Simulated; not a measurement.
# HfAg2Sn2, a composed functional: a self-consistent calculation at fixed positions

Program: an electronic-structure code (development build), plane waves with its own PAW datasets. The cell is a known structure type with other elements put in, then strained and with its atoms displaced. It was generated, and needn't be a real material.

## Input

Lengths are in Å, energies in eV and positions fractional. Keys for the starting density, mixing and convergence are left out.

```yaml
crystal:
  lattice:
    - [0.025918, 4.507183, 0.025251]
    - [4.893024, 0.025918, 0.120918]
    - [2.316809, 2.236759, -5.043269]
  atoms:
    - { symbol: Hf, position: [0.9845, 0.983123, 0.008818] }
    - { symbol: Ag, position: [0.76958, 0.251399, 0.501896] }
    - { symbol: Ag, position: [0.257807, 0.764411, 0.491811] }
    - { symbol: Sn, position: [0.391768, 0.367381, 0.236567] }
    - { symbol: Sn, position: [0.617333, 0.610676, 0.758097] }
kpoints:
  mp_grid: { grid: [4, 4, 4], shift: [0.0, 0.0, 0.0] }
magnetization:
  spin_polarized: false
scf:
  occupations: { method: fermi_dirac }
  lower_state_search: "off"
hamiltonian:
  pseudopotentials: { kind: paw }
  xc:
    exchange: { pbe: { weight: 1.0, kappa: 0.543, mu: 0.1128 } }
    correlation: { pbe: { weight: 1.0, beta: 0.0734 } }
basis:
  ecutwfc: 420
```

## Result

- Free energy: -42410.3177 eV per cell, -8482.0635 eV per atom (its zero depends on the PAW datasets)
- Energy extrapolated to zero smearing: -42410.2812 eV per cell
- Valence electrons: 92
- k-points at the start of the run: 36
- Spin: not polarised

Electrons near each atom are the smooth valence density's integral over a sphere (radii in Å: Hf 1.40, Ag 1.40, Sn 1.40). The spheres may overlap, only waves up to 11 Å⁻¹ are summed, and the values aren't ionic charges.

| Atom | Electrons |
|---|---|
| Hf 1 | 23.54 |
| Ag 2 | 18.19 |
| Ag 3 | 18.19 |
| Sn 4 | 12.51 |
| Sn 5 | 12.51 |

Long-wave Fourier components of the smooth valence density, as its integral over the cell times exp(-iG·r), in electrons:

| h k l | d, Å | Re | Im |
|---|---|---|---|
| 0 0 1 | 5.111 | -9.04 | -1.84 |
| 0 1 0 | 4.502 | 6.89 | 1.12 |
| 0 1 1 | 4.322 | 5.07 | -0.26 |
| 1 0 0 | 4.141 | 5.94 | 2.35 |
| 1 0 1 | 4.107 | 4.03 | 1.17 |
| 1 1 1 | 3.331 | 8.95 | 6.88 |
| 1 -1 0 | 3.296 | 8.90 | -0.88 |
| 0 1 -1 | 2.867 | 24.7 | 3.34 |
| 1 1 0 | 2.848 | 41.8 | 0.14 |
| 1 -1 1 | 2.805 | 40.3 | -1.46 |
| 1 1 2 | 2.736 | 39.9 | -0.72 |
| 1 -1 -1 | 2.736 | 41.3 | -0.76 |
| 1 0 -1 | 2.732 | 24.7 | 2.08 |
| 0 1 2 | 2.729 | 24.8 | 0.87 |

This state isn't known to be the ground state.
